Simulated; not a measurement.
# F6Rb2Ca2, PBE: a self-consistent calculation at fixed positions

Program: an electronic-structure code (development build), plane waves with its own PAW datasets. The cell is strained, with displaced atoms. It was generated, and needn't be a real material.

## Input

Lengths are in Å, energies in eV and positions fractional. Keys for the starting density, mixing and convergence are left out.

```yaml
crystal:
  lattice:
    - [4.35007, -0.001048, -4.376046]
    - [-0.010062, 4.422849, -0.009014]
    - [4.320632, -0.019077, 4.346608]
  atoms:
    - { symbol: F, position: [0.24994, 0.506839, 0.747716] }
    - { symbol: F, position: [0.754808, 0.496981, 0.254662] }
    - { symbol: F, position: [0.99906, 0.997337, 0.494847] }
    - { symbol: F, position: [0.499455, 0.017401, 0.000576] }
    - { symbol: F, position: [0.244566, 0.501905, 0.24616] }
    - { symbol: F, position: [0.755351, 0.507893, 0.75138] }
    - { symbol: Rb, position: [0.995259, 0.00095, 0.005587] }
    - { symbol: Rb, position: [0.494761, 0.993936, 0.491429] }
    - { symbol: Ca, position: [0.002778, 0.512085, 0.49963] }
    - { symbol: Ca, position: [0.501486, 0.502698, 0.990183] }
kpoints:
  mp_grid: { grid: [3, 4, 3], shift: [0.0, 0.0, 0.0] }
magnetization:
  spin_polarized: false
scf:
  occupations: { method: fermi_dirac }
  lower_state_search: "off"
hamiltonian:
  pseudopotentials: { kind: paw }
  xc: pbe
basis:
  ecutwfc: 420
```

## Result

- Free energy: -15036.1050 eV per cell, -1503.6105 eV per atom (its zero depends on the PAW datasets)
- Energy extrapolated to zero smearing: -15036.1050 eV per cell
- Valence electrons: 80
- k-points at the start of the run: 19
- Spin: not polarised

Electrons near each atom are the smooth valence density's integral over a sphere (radii in Å: F 0.96, Rb 1.40, Ca 1.40). The spheres may overlap, only waves up to 11 Å⁻¹ are summed, and the values aren't ionic charges.

| Atom | Electrons |
|---|---|
| F 1 | 6.74 |
| F 2 | 6.73 |
| F 3 | 6.73 |
| F 4 | 6.73 |
| F 5 | 6.73 |
| F 6 | 6.74 |
| Rb 7 | 7.46 |
| Rb 8 | 7.46 |
| Ca 9 | 8.90 |
| Ca 10 | 8.82 |

Long-wave Fourier components of the smooth valence density, as the integral over the cell of the density times exp(-iG·r), in electrons:

| h k l | d, Å | Re | Im |
|---|---|---|---|
| 1 0 0 | 6.170 | 0.69 | -0.07 |
| 0 0 1 | 6.128 | -0.09 | -0.40 |
| 0 1 0 | 4.423 | -15.3 | 0.82 |
| 1 0 -1 | 4.361 | -15.3 | 1.04 |
| 1 0 1 | 4.335 | -15.3 | -0.42 |
| 0 1 -1 | 3.597 | 0.65 | -0.33 |
| 1 -1 0 | 3.595 | -0.70 | -0.88 |
| 1 1 0 | 3.594 | -0.38 | 0.98 |
| 0 1 1 | 3.576 | -0.56 | -2.40 |
| 1 1 -1 | 3.112 | 9.08 | 0.11 |
| 1 -1 1 | 3.103 | 9.08 | 0.79 |
| 1 -1 -1 | 3.099 | 9.06 | -0.56 |
| 1 1 1 | 3.089 | 8.96 | 0.60 |
| 2 0 0 | 3.085 | 9.00 | 0.67 |

This state isn't known to be the ground state.
